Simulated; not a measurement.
# Mn2Ni4Ba2, PBE: a self-consistent calculation at fixed positions

Program: an electronic-structure code (development build), plane waves with its own PAW datasets. The cell is a known structure type with other elements put in, then strained and with its atoms displaced. It was generated, and needn't be a real material.

## Input

Lengths are in Å, energies in eV and positions fractional. Keys for the starting density, mixing and convergence are left out.

```yaml
crystal:
  lattice:
    - [0.001889, 4.043586, 0.007636]
    - [4.01279, 0.001889, -0.003887]
    - [2.017781, 2.002224, -10.878352]
  atoms:
    - { symbol: Mn, position: [0.787301, 0.284586, 0.5057] }
    - { symbol: Mn, position: [0.264041, 0.730656, 0.48438] }
    - { symbol: Ni, position: [0.517177, 0.985784, 0.995678] }
    - { symbol: Ni, position: [0.98556, 0.456158, 0.981253] }
    - { symbol: Ni, position: [0.391481, 0.383511, 0.354711] }
    - { symbol: Ni, position: [0.739116, 0.679318, 0.610469] }
    - { symbol: Ba, position: [0.132671, 0.108696, 0.793764] }
    - { symbol: Ba, position: [0.90455, 0.882886, 0.201939] }
kpoints:
  mp_grid: { grid: [5, 5, 2], shift: [0.5, 0.5, 0.0] }
magnetization:
  spin_polarized: false
scf:
  occupations: { method: fermi_dirac }
  lower_state_search: "off"
hamiltonian:
  pseudopotentials: { kind: paw }
  xc: pbe
basis:
  ecutwfc: 420
```

## Result

- Free energy: -43049.8689 eV per cell, -5381.2336 eV per atom (its zero depends on the PAW datasets)
- Energy extrapolated to zero smearing: -43049.6300 eV per cell
- Valence electrons: 122
- k-points at the start of the run: 26
- Spin: not polarised

Electrons near each atom are the smooth valence density's integral over a sphere (radii in Å: Mn 1.40, Ni 1.38, Ba 1.40). The spheres may overlap, only waves up to 11 Å⁻¹ are summed, and the values aren't ionic charges.

| Atom | Electrons |
|---|---|
| Mn 1 | 14.51 |
| Mn 2 | 14.47 |
| Ni 3 | 17.27 |
| Ni 4 | 17.32 |
| Ni 5 | 17.55 |
| Ni 6 | 17.73 |
| Ba 7 | 7.45 |
| Ba 8 | 7.44 |

Long-wave Fourier components of the smooth valence density, as its integral over the cell times exp(-iG·r), in electrons:

| h k l | d, Å | Re | Im |
|---|---|---|---|
| 0 0 1 | 10.880 | -13.0 | -0.95 |
| 0 0 2 | 5.440 | 46.0 | 5.81 |
| 1 0 0 | 3.978 | -3.30 | 7.42 |
| 1 0 1 | 3.973 | -4.19 | 6.82 |
| 0 1 1 | 3.948 | 10.5 | -3.39 |
| 0 1 0 | 3.945 | -13.6 | 1.17 |
| 0 0 3 | 3.627 | 20.0 | 11.0 |
| 1 0 -1 | 3.538 | 20.5 | -11.8 |
| 1 0 2 | 3.526 | 27.3 | 0.22 |
| 0 1 2 | 3.514 | 16.3 | -4.84 |
| 0 1 -1 | 3.508 | 26.3 | -10.4 |
| 1 0 -2 | 2.968 | -26.7 | 15.3 |
| 1 0 3 | 2.957 | -38.6 | 9.13 |
| 0 1 3 | 2.953 | -23.0 | -9.25 |

This state isn't known to be the ground state.
